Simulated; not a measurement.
# Rh3ScPd3Lu, a composed functional: a self-consistent calculation at fixed positions

Program: an electronic-structure code (development build), plane waves with its own PAW datasets. The cell is a stack of two films. It was generated, and needn't be a real material.

## Input

Lengths are in Å, energies in eV and positions fractional. Keys for the starting density, mixing and convergence are left out.

```yaml
crystal:
  lattice:
    - [3.870615, 0.050654, -0.027131]
    - [-0.050654, -3.9386, -0.048865]
    - [-0.061401, 0.110587, 8.840047]
  atoms:
    - { symbol: Rh, position: [0.758857, 0.392752, 0.108939] }
    - { symbol: Rh, position: [0.28842, 0.428758, 0.31523] }
    - { symbol: Rh, position: [0.314459, 0.873307, 0.1105] }
    - { symbol: Sc, position: [0.761653, 0.893939, 0.32187] }
    - { symbol: Pd, position: [0.300749, 0.841794, 0.590547] }
    - { symbol: Pd, position: [0.270957, 0.350102, 0.834838] }
    - { symbol: Pd, position: [0.724696, 0.883238, 0.838421] }
    - { symbol: Lu, position: [0.708572, 0.345767, 0.59576] }
kpoints:
  mp_grid: { grid: [5, 5, 2], shift: [0.0, 0.0, 0.5] }
magnetization:
  spin_polarized: false
scf:
  occupations: { method: fermi_dirac }
  lower_state_search: "off"
hamiltonian:
  pseudopotentials: { kind: paw }
  xc: { exchange: rpw86, correlation: pbe }
basis:
  ecutwfc: 420
```

## Result

- Free energy: -57354.6581 eV per cell, -7169.3323 eV per atom (its zero depends on the PAW datasets)
- Energy extrapolated to zero smearing: -57354.5282 eV per cell
- Valence electrons: 141
- k-points at the start of the run: 25
- Spin: not polarised

Electrons near each atom are the smooth valence density's integral over a sphere (radii in Å: Rh 1.40, Sc 1.40, Pd 1.40, Lu 1.40). The spheres may overlap, only waves up to 11 Å⁻¹ are summed, and the values aren't ionic charges.

| Atom | Electrons |
|---|---|
| Rh 1 | 16.24 |
| Rh 2 | 16.40 |
| Rh 3 | 16.27 |
| Sc 4 | 9.93 |
| Pd 5 | 17.49 |
| Pd 6 | 17.30 |
| Pd 7 | 17.29 |
| Lu 8 | 23.20 |

Long-wave Fourier components of the smooth valence density, as its integral over the cell times exp(-iG·r), in electrons:

| h k l | d, Å | Re | Im |
|---|---|---|---|
| 0 0 1 | 8.837 | -2.28 | 7.48 |
| 0 0 2 | 4.419 | -9.37 | -16.8 |
| 0 1 0 | 3.937 | -8.01 | -6.10 |
| 1 0 0 | 3.869 | -20.2 | 2.01 |
| 0 1 -1 | 3.630 | 0.52 | -1.30 |
| 1 0 -1 | 3.563 | 10.5 | 1.52 |
| 0 1 1 | 3.563 | 9.58 | 8.64 |
| 1 0 1 | 3.526 | -3.82 | -5.23 |
| 0 1 -2 | 2.977 | 3.61 | -1.83 |
| 0 0 3 | 2.946 | -11.5 | 15.7 |
| 1 0 -2 | 2.932 | -9.42 | -1.26 |
| 0 1 2 | 2.903 | -0.15 | 3.54 |
| 1 0 2 | 2.890 | 7.87 | 11.5 |
| 1 -1 0 | 2.796 | -11.4 | 0.19 |

This state isn't known to be the ground state.
